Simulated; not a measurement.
# Nb2NiCuS4, PBE +U with spin-orbit coupling: a self-consistent calculation at fixed positions

Program: an electronic-structure code (development build), plane waves with its own PAW datasets. The cell is a known structure type with other elements put in, then strained and with its atoms displaced. It was generated, and needn't be a real material.

## Input

Lengths are in Å, energies in eV and positions fractional. Keys for the starting density, mixing and convergence are left out.

```yaml
crystal:
  lattice:
    - [0.097575, 5.421246, 0.013554]
    - [5.368172, 0.097575, 0.052282]
    - [2.681264, 2.746031, -5.047965]
  atoms:
    - { symbol: Nb, position: [0.756207, 0.250732, 0.493965], spin: 1, spin_axis: [-0.99541, -0.08271, 0.04812] }
    - { symbol: Nb, position: [0.256576, 0.734502, 0.502855], spin: 1, spin_axis: [-0.79023, -0.57211, -0.21961] }
    - { symbol: Ni, position: [0.017178, 0.001391, 0.985958], spin: 2, spin_axis: [-0.00153, 0.49805, 0.86715] }
    - { symbol: Cu, position: [0.505087, 0.498698, 0.008332], spin: 1, spin_axis: [0.04308, 0.07857, 0.99598] }
    - { symbol: S, position: [0.627021, 0.631122, 0.239684] }
    - { symbol: S, position: [0.369174, 0.89129, 0.738527] }
    - { symbol: S, position: [0.101301, 0.110201, 0.255519] }
    - { symbol: S, position: [0.873734, 0.391482, 0.746408] }
kpoints:
  mp_grid: { grid: [4, 4, 4], shift: [0.0, 0.5, 0.0] }
magnetization:
  noncollinear: true
  spin_orbit: true
scf:
  occupations: { method: gaussian, width: 0.0132 }
hamiltonian:
  pseudopotentials: { kind: paw_fr }
  xc: pbe
  hubbard:
    projectors: all-electron-ortho-atomic
    sites:
      - { species: Cu, l: d, u: 5.88, j: 0.98 }
      - { species: Ni, l: d, u: 4.42, j: 0.77 }
basis:
  ecutwfc: 420
```

## Result

- Free energy: -25181.0693 eV per cell, -3147.6337 eV per atom (its zero depends on the PAW datasets)
- Energy extrapolated to zero smearing: -25181.0691 eV per cell
- Valence electrons: 87
- k-points at the start of the run: 64
- Spin: spinor wavefunctions
- Total spin moment of the cell: about (0.0, 0.1, 0.2) μB

Electrons near each atom are the smooth valence density's integral over a sphere (radii in Å: Nb 1.40, Ni 1.38, Cu 1.40, S 1.32). The spheres may overlap, only waves up to 11 Å⁻¹ are summed, and the values aren't ionic charges. The spin moments are the program's own, under a smooth weight round each atom that overlaps its neighbours', so an atom can show some of a neighbour's spin and they needn't add up to the total.

| Atom | Electrons | Spin moment (x, y, z), μB |
|---|---|---|
| Nb 1 | 11.78 | 0.00, 0.02, 0.05 |
| Nb 2 | 11.80 | 0.01, 0.01, 0.04 |
| Ni 3 | 17.89 | 0.00, 0.00, 0.01 |
| Cu 4 | 18.75 | 0.00, 0.00, 0.00 |
| S 5 | 5.79 | 0.00, 0.00, 0.00 |
| S 6 | 5.76 | 0.00, 0.00, 0.01 |
| S 7 | 5.76 | 0.00, 0.00, 0.01 |
| S 8 | 5.72 | 0.00, 0.00, 0.01 |

Eigenvalues of the Hubbard occupation matrices (spin and orbital together):

- Ni 3 3d: 0.85 0.85 0.88 0.88 0.89 0.89 0.95 0.95 0.96 0.96
- Cu 4 3d: 0.97 0.97 0.98 0.98 0.98 0.98 0.99 0.99 0.99 0.99

Long-wave Fourier components of the smooth valence density, as its integral over the cell times exp(-iG·r), in electrons:

| h k l | d, Å | Re | Im |
|---|---|---|---|
| 0 0 1 | 5.080 | 12.8 | 0.34 |
| 1 0 0 | 4.790 | -0.47 | -0.74 |
| 0 1 0 | 4.783 | -1.53 | 0.10 |
| 1 0 1 | 4.772 | 0.13 | 1.18 |
| 0 1 1 | 4.706 | -0.58 | 1.80 |
| 1 1 1 | 3.883 | 14.1 | -3.01 |
| 1 -1 0 | 3.745 | 14.2 | -1.28 |
| 1 1 0 | 3.112 | 42.8 | -13.0 |
| 1 1 2 | 3.059 | 41.5 | 10.2 |
| 1 -1 1 | 3.030 | 43.2 | -13.2 |
| 1 -1 -1 | 2.999 | 40.9 | 6.78 |
| 0 1 -1 | 2.890 | -0.42 | -1.81 |
| 1 0 -1 | 2.878 | -1.97 | -2.45 |
| 1 0 2 | 2.866 | -1.75 | 3.13 |

This state isn't known to be the ground state.
